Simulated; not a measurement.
# Sn12O24, PBE +U: a self-consistent calculation at fixed positions

Program: an electronic-structure code (development build), plane waves with its own PAW datasets. The cell is a crystal's, with a point defect. It was generated, and needn't be a real material.

## Input

Lengths are in Å, energies in eV and positions fractional. Keys for the starting density, mixing and convergence are left out.

```yaml
crystal:
  lattice:
    - [4.70775928, 4.70775928, 0.0]
    - [-4.70775928, 4.70775928, 0.0]
    - [0.0, 0.0, 9.32136338]
  atoms:
    - { symbol: Sn, position: [0.0, 0.008989177, 0.007643858] }
    - { symbol: Sn, position: [0.0, 0.0, 0.333333333] }
    - { symbol: Sn, position: [0.0, 0.008989177, 0.659022809] }
    - { symbol: Sn, position: [0.5, 0.5, 0.0] }
    - { symbol: Sn, position: [0.5, 0.5, 0.333333333] }
    - { symbol: Sn, position: [0.5, 0.5, 0.666666667] }
    - { symbol: Sn, position: [0.5, 0.0, 0.166666667] }
    - { symbol: Sn, position: [0.5, 0.0, 0.5] }
    - { symbol: Sn, position: [0.5, 0.0, 0.833333333] }
    - { symbol: Sn, position: [0.0, 0.5, 0.166666667] }
    - { symbol: Sn, position: [0.0, 0.5, 0.5] }
    - { symbol: Sn, position: [0.0, 0.4860237, 0.833333333] }
    - { symbol: O, position: [0.304, 0.0, 0.0] }
    - { symbol: O, position: [0.304, 0.0, 0.333333333] }
    - { symbol: O, position: [0.304, 0.0, 0.666666667] }
    - { symbol: O, position: [0.804, 0.5, 0.0] }
    - { symbol: O, position: [0.804, 0.5, 0.333333333] }
    - { symbol: O, position: [0.804, 0.5, 0.666666667] }
    - { symbol: O, position: [0.696, 0.0, 0.0] }
    - { symbol: O, position: [0.696, 0.0, 0.333333333] }
    - { symbol: O, position: [0.696, 0.0, 0.666666667] }
    - { symbol: O, position: [0.196, 0.5, 0.0] }
    - { symbol: O, position: [0.196, 0.5, 0.333333333] }
    - { symbol: O, position: [0.196, 0.5, 0.666666667] }
    - { symbol: O, position: [0.5, 0.696, 0.166666667] }
    - { symbol: O, position: [0.5, 0.696, 0.5] }
    - { symbol: O, position: [0.5, 0.696, 0.833333333] }
    - { symbol: O, position: [0.0, 0.196, 0.166666667] }
    - { symbol: O, position: [0.0, 0.196, 0.5] }
    - { symbol: O, position: [0.0, 0.196, 0.833333333] }
    - { symbol: O, position: [0.5, 0.304, 0.166666667] }
    - { symbol: O, position: [0.5, 0.304, 0.5] }
    - { symbol: O, position: [0.5, 0.304, 0.833333333] }
    - { symbol: O, position: [0.0, 0.804, 0.166666667] }
    - { symbol: O, position: [0.0, 0.804, 0.5] }
    - { symbol: O, position: [0.0, 0.804, 0.833333333], spin: 1.0 }
kpoints:
  mp_grid: { grid: [3, 3, 2], shift: [0.5, 0.5, 0.5] }
magnetization:
  spin_polarized: true
scf:
  occupations: { method: fermi_dirac }
hamiltonian:
  pseudopotentials: { kind: paw }
  xc: pbe
  hubbard:
    projectors: all-electron-ortho-atomic
    sites: [{ species: O, l: p, u_eff: 5.12 }]
basis:
  ecutwfc: 420
total_charge: 1
```

## Result

- Free energy: -85869.9183 eV per cell, -2385.2755 eV per atom (its zero depends on the PAW datasets)
- Energy extrapolated to zero smearing: -85869.9179 eV per cell
- Valence electrons: 311
- k-points at the start of the run: 4
- Spin: collinear

Electrons near each atom are the smooth valence density's integral over a sphere (radii in Å: Sn 1.40, O 0.95). The spheres may overlap, only waves up to 11 Å⁻¹ are summed, and the values aren't ionic charges. The spin moments are the program's own, from other spheres that don't overlap.

| Atom | Electrons | Spin moment, μB |
|---|---|---|
| Sn 1 | 12.86 | 0.00 |
| Sn 2 | 12.82 | 0.00 |
| Sn 3 | 12.86 | 0.00 |
| Sn 4 | 12.82 | 0.00 |
| Sn 5 | 12.81 | 0.00 |
| Sn 6 | 12.82 | 0.00 |
| Sn 7 | 12.81 | 0.00 |
| Sn 8 | 12.81 | 0.00 |
| Sn 9 | 12.82 | 0.00 |
| Sn 10 | 12.81 | 0.00 |
| Sn 11 | 12.81 | 0.00 |
| Sn 12 | 12.87 | 0.00 |
| O 13 | 5.87 | 0.01 |
| O 14 | 5.88 | 0.00 |
| O 15 | 5.87 | 0.01 |
| O 16 | 5.87 | 0.01 |
| O 17 | 5.88 | 0.00 |
| O 18 | 5.87 | 0.01 |
| O 19 | 5.87 | 0.01 |
| O 20 | 5.88 | 0.00 |
| O 21 | 5.87 | 0.01 |
| O 22 | 5.87 | 0.01 |
| O 23 | 5.88 | 0.00 |
| O 24 | 5.87 | 0.01 |
| O 25 | 5.88 | 0.00 |
| O 26 | 5.88 | 0.00 |
| O 27 | 5.88 | 0.00 |
| O 28 | 5.92 | 0.00 |
| O 29 | 5.92 | 0.00 |
| O 30 | 5.90 | 0.00 |
| O 31 | 5.88 | 0.00 |
| O 32 | 5.88 | 0.00 |
| O 33 | 5.88 | 0.00 |
| O 34 | 5.88 | 0.00 |
| O 35 | 5.88 | 0.00 |
| O 36 | 5.55 | 0.81 |

Long-wave Fourier components of the smooth valence density, as its integral over the cell times exp(-iG·r), in electrons:

| h k l | d, Å | Re | Im |
|---|---|---|---|
| 0 0 1 | 9.321 | -0.65 | -1.13 |
| 0 1 0 | 6.658 | -0.12 | -2.57 |
| 1 0 0 | 6.658 | -0.30 | 0.00 |
| 0 1 1 | 5.418 | 1.07 | -1.79 |
| 0 1 -1 | 5.418 | -2.09 | -0.03 |
| 1 0 1 | 5.418 | -0.60 | -1.04 |
| 1 0 -1 | 5.418 | -0.60 | 1.04 |
| 1 1 0 | 4.708 | -0.08 | -2.33 |
| 1 -1 0 | 4.708 | -0.08 | 2.33 |
| 0 0 2 | 4.661 | 0.99 | -1.71 |
| 1 1 1 | 4.202 | 0.97 | -1.61 |
| 1 1 -1 | 4.202 | -1.88 | -0.04 |
| 1 -1 1 | 4.202 | -1.88 | 0.04 |
| 1 -1 -1 | 4.202 | 0.97 | 1.61 |

This state isn't known to be the ground state.
